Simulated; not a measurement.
# S16Y8K4Cu4, r2SCAN: a self-consistent calculation at fixed positions

Program: an electronic-structure code (development build), plane waves with its own PAW datasets. The cell is strained, with displaced atoms. It was generated, and needn't be a real material.

## Input

Lengths are in Å, energies in eV and positions fractional. Keys for the starting density, mixing and convergence are left out.

```yaml
crystal:
  lattice:
    - [7.992366, -0.138069, -0.003859]
    - [2.114781, -6.732458, -0.034206]
    - [0.006681, -0.068091, -13.654369]
  atoms:
    - { symbol: S, position: [0.153298, 0.451513, 0.394711] }
    - { symbol: S, position: [0.626536, 0.44998, 0.386694] }
    - { symbol: S, position: [0.378253, 0.540244, 0.888754] }
    - { symbol: S, position: [0.90415, 0.519093, 0.88251] }
    - { symbol: S, position: [0.352401, 0.540293, 0.623984] }
    - { symbol: S, position: [0.87407, 0.54736, 0.596478] }
    - { symbol: S, position: [0.154801, 0.474857, 0.111444] }
    - { symbol: S, position: [0.61647, 0.484734, 0.101859] }
    - { symbol: "Y", position: [0.1601, 0.278996, 0.941786] }
    - { symbol: "Y", position: [0.689547, 0.278896, 0.922931] }
    - { symbol: "Y", position: [0.331781, 0.734148, 0.438033] }
    - { symbol: "Y", position: [0.835625, 0.727142, 0.441741] }
    - { symbol: "Y", position: [0.329279, 0.726618, 0.057884] }
    - { symbol: "Y", position: [0.806693, 0.721834, 0.077065] }
    - { symbol: "Y", position: [0.203898, 0.222728, 0.573675] }
    - { symbol: "Y", position: [0.685491, 0.254018, 0.546341] }
    - { symbol: S, position: [0.972255, 0.991977, 0.011638] }
    - { symbol: S, position: [0.506115, 0.999413, 0.01418] }
    - { symbol: S, position: [0.007257, 0.015035, 0.500645] }
    - { symbol: S, position: [0.485337, 0.009837, 0.483467] }
    - { symbol: K, position: [0.02481, 0.755896, 0.743742] }
    - { symbol: K, position: [0.547239, 0.770623, 0.74721] }
    - { symbol: K, position: [0.422027, 0.23039, 0.243514] }
    - { symbol: K, position: [0.967511, 0.221061, 0.252646] }
    - { symbol: S, position: [0.246648, 0.144569, 0.746816] }
    - { symbol: S, position: [0.714464, 0.133277, 0.748766] }
    - { symbol: S, position: [0.280026, 0.862552, 0.253607] }
    - { symbol: S, position: [0.77804, 0.889887, 0.258023] }
    - { symbol: Cu, position: [0.390683, 0.313044, 0.754638] }
    - { symbol: Cu, position: [0.930957, 0.310248, 0.752783] }
    - { symbol: Cu, position: [0.077559, 0.668188, 0.250784] }
    - { symbol: Cu, position: [0.58196, 0.662818, 0.246724] }
kpoints:
  mp_grid: { grid: [3, 3, 2], shift: [0.5, 0.5, 0.5] }
magnetization:
  spin_polarized: false
scf:
  occupations: { method: fermi_dirac }
  lower_state_search: "off"
hamiltonian:
  pseudopotentials: { kind: paw }
  xc: r2scan
basis:
  ecutwfc: 500
```

## Result

- Free energy: -78122.5679 eV per cell, -2441.3302 eV per atom (its zero depends on the PAW datasets)
- Energy extrapolated to zero smearing: -78122.5669 eV per cell
- Valence electrons: 296
- k-points at the start of the run: 9
- Spin: not polarised

Electrons near each atom are the smooth valence density's integral over a sphere (radii in Å: S 1.32, Y 1.40, K 1.40, Cu 1.40). The spheres may overlap, only waves up to 11 Å⁻¹ are summed, and the values aren't ionic charges.

| Atom | Electrons |
|---|---|
| S 1 | 5.42 |
| S 2 | 5.49 |
| S 3 | 5.48 |
| S 4 | 5.59 |
| S 5 | 5.40 |
| S 6 | 5.47 |
| S 7 | 5.50 |
| S 8 | 5.57 |
| Y 9 | 8.91 |
| Y 10 | 8.83 |
| Y 11 | 8.81 |
| Y 12 | 8.85 |
| Y 13 | 8.91 |
| Y 14 | 8.82 |
| Y 15 | 8.95 |
| Y 16 | 8.78 |
| S 17 | 5.35 |
| S 18 | 5.36 |
| S 19 | 5.44 |
| S 20 | 5.45 |
| K 21 | 7.88 |
| K 22 | 7.87 |
| K 23 | 7.88 |
| K 24 | 7.85 |
| S 25 | 5.95 |
| S 26 | 5.45 |
| S 27 | 5.47 |
| S 28 | 5.41 |
| Cu 29 | 19.18 |
| Cu 30 | 18.58 |
| Cu 31 | 18.60 |
| Cu 32 | 18.59 |

Long-wave Fourier components of the smooth valence density, as the integral over the cell of the density times exp(-iG·r), in electrons:

| h k l | d, Å | Re | Im |
|---|---|---|---|
| 0 0 1 | 13.654 | -0.50 | -1.12 |
| 1 0 0 | 7.584 | 1.43 | -6.04 |
| 0 0 2 | 6.827 | -44.9 | 0.15 |
| 0 1 0 | 6.695 | -40.6 | -2.98 |
| 1 0 -1 | 6.636 | -3.77 | -1.77 |
| 1 0 1 | 6.624 | 1.71 | 4.32 |
| 1 1 0 | 6.058 | -6.86 | -0.54 |
| 0 1 1 | 6.035 | 63.4 | 2.81 |
| 0 1 -1 | 5.988 | -74.3 | -1.80 |
| 1 1 1 | 5.553 | 0.23 | -5.75 |
| 1 1 -1 | 5.523 | 0.67 | 4.21 |
| 1 0 -2 | 5.079 | -0.66 | 3.95 |
| 1 0 2 | 5.069 | -4.66 | 6.13 |
| 0 1 2 | 4.804 | 27.4 | -0.82 |

This state isn't known to be the ground state.
